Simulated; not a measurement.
# Zn2Te2N4H8, PBE: a self-consistent calculation at fixed positions

Program: an electronic-structure code (development build), plane waves with its own PAW datasets. The cell is strained, with displaced atoms. It was generated, and needn't be a real material.

## Input

Lengths are in Å, energies in eV and positions fractional. Keys for the starting density, mixing and convergence are left out.

```yaml
crystal:
  lattice:
    - [4.142138, -0.031487, 0.008993]
    - [-0.051499, 6.807134, 0.087742]
    - [-1.096532, 0.100119, 7.20175]
  atoms:
    - { symbol: Zn, position: [0.75016, 0.95043, 0.544868] }
    - { symbol: Zn, position: [0.240186, 0.461259, 0.438494] }
    - { symbol: Te, position: [0.761392, 0.332482, 0.620516] }
    - { symbol: Te, position: [0.222614, 0.819323, 0.390479] }
    - { symbol: "N", position: [0.821986, 0.823253, 0.797329] }
    - { symbol: "N", position: [0.15266, 0.353471, 0.179837] }
    - { symbol: H, position: [0.839019, 0.694386, 0.811005] }
    - { symbol: H, position: [0.171545, 0.202049, 0.190625] }
    - { symbol: H, position: [0.043018, 0.870633, 0.879664] }
    - { symbol: H, position: [0.962621, 0.380633, 0.118459] }
    - { symbol: "N", position: [0.606589, 0.911317, 0.931098] }
    - { symbol: "N", position: [0.381223, 0.410755, 0.080456] }
    - { symbol: H, position: [0.606478, 0.030802, 0.930896] }
    - { symbol: H, position: [0.361696, 0.538163, 0.087963] }
    - { symbol: H, position: [0.748035, 0.882304, 0.063569] }
    - { symbol: H, position: [0.273157, 0.371984, 0.941775] }
kpoints:
  mp_grid: { grid: [5, 3, 3], shift: [0.0, 0.0, 0.5] }
magnetization:
  spin_polarized: false
scf:
  occupations: { method: fermi_dirac }
  lower_state_search: "off"
hamiltonian:
  pseudopotentials: { kind: paw }
  xc: pbe
basis:
  ecutwfc: 420
```

## Result

- Free energy: -22258.8096 eV per cell, -1391.1756 eV per atom (its zero depends on the PAW datasets)
- Energy extrapolated to zero smearing: -22258.8096 eV per cell
- Valence electrons: 84
- k-points at the start of the run: 23
- Spin: not polarised

Electrons near each atom are the smooth valence density's integral over a sphere (radii in Å: Zn 1.40, Te 1.40, N 1.02, H 0.66). The spheres may overlap, only waves up to 11 Å⁻¹ are summed, and the values aren't ionic charges.

| Atom | Electrons |
|---|---|
| Zn 1 | 11.55 |
| Zn 2 | 11.59 |
| Te 3 | 14.26 |
| Te 4 | 14.34 |
| N 5 | 5.47 |
| N 6 | 5.94 |
| H 7 | 1.26 |
| H 8 | 0.94 |
| H 9 | 0.88 |
| H 10 | 1.32 |
| N 11 | 5.49 |
| N 12 | 5.84 |
| H 13 | 1.45 |
| H 14 | 1.30 |
| H 15 | 0.89 |
| H 16 | 0.87 |

Long-wave Fourier components of the smooth valence density, as its integral over the cell times exp(-iG·r), in electrons:

| h k l | d, Å | Re | Im |
|---|---|---|---|
| 0 0 1 | 7.202 | -25.9 | -0.52 |
| 0 1 0 | 6.805 | -2.02 | 1.72 |
| 0 1 1 | 5.011 | 2.84 | 4.89 |
| 0 1 -1 | 4.884 | -2.99 | -8.58 |
| 1 0 0 | 4.096 | 2.21 | 0.11 |
| 1 0 -1 | 3.811 | 23.8 | 0.73 |
| 0 0 2 | 3.601 | 16.9 | 0.04 |
| 1 -1 0 | 3.527 | -5.43 | 15.8 |
| 1 1 0 | 3.492 | 3.46 | 16.9 |
| 0 2 0 | 3.402 | 3.37 | 41.1 |
| 1 -1 -1 | 3.360 | 9.81 | -1.44 |
| 1 0 1 | 3.353 | -34.0 | -1.53 |
| 1 1 -1 | 3.292 | -14.9 | -3.18 |
| 0 1 2 | 3.217 | -20.4 | 8.52 |

This state isn't known to be the ground state.
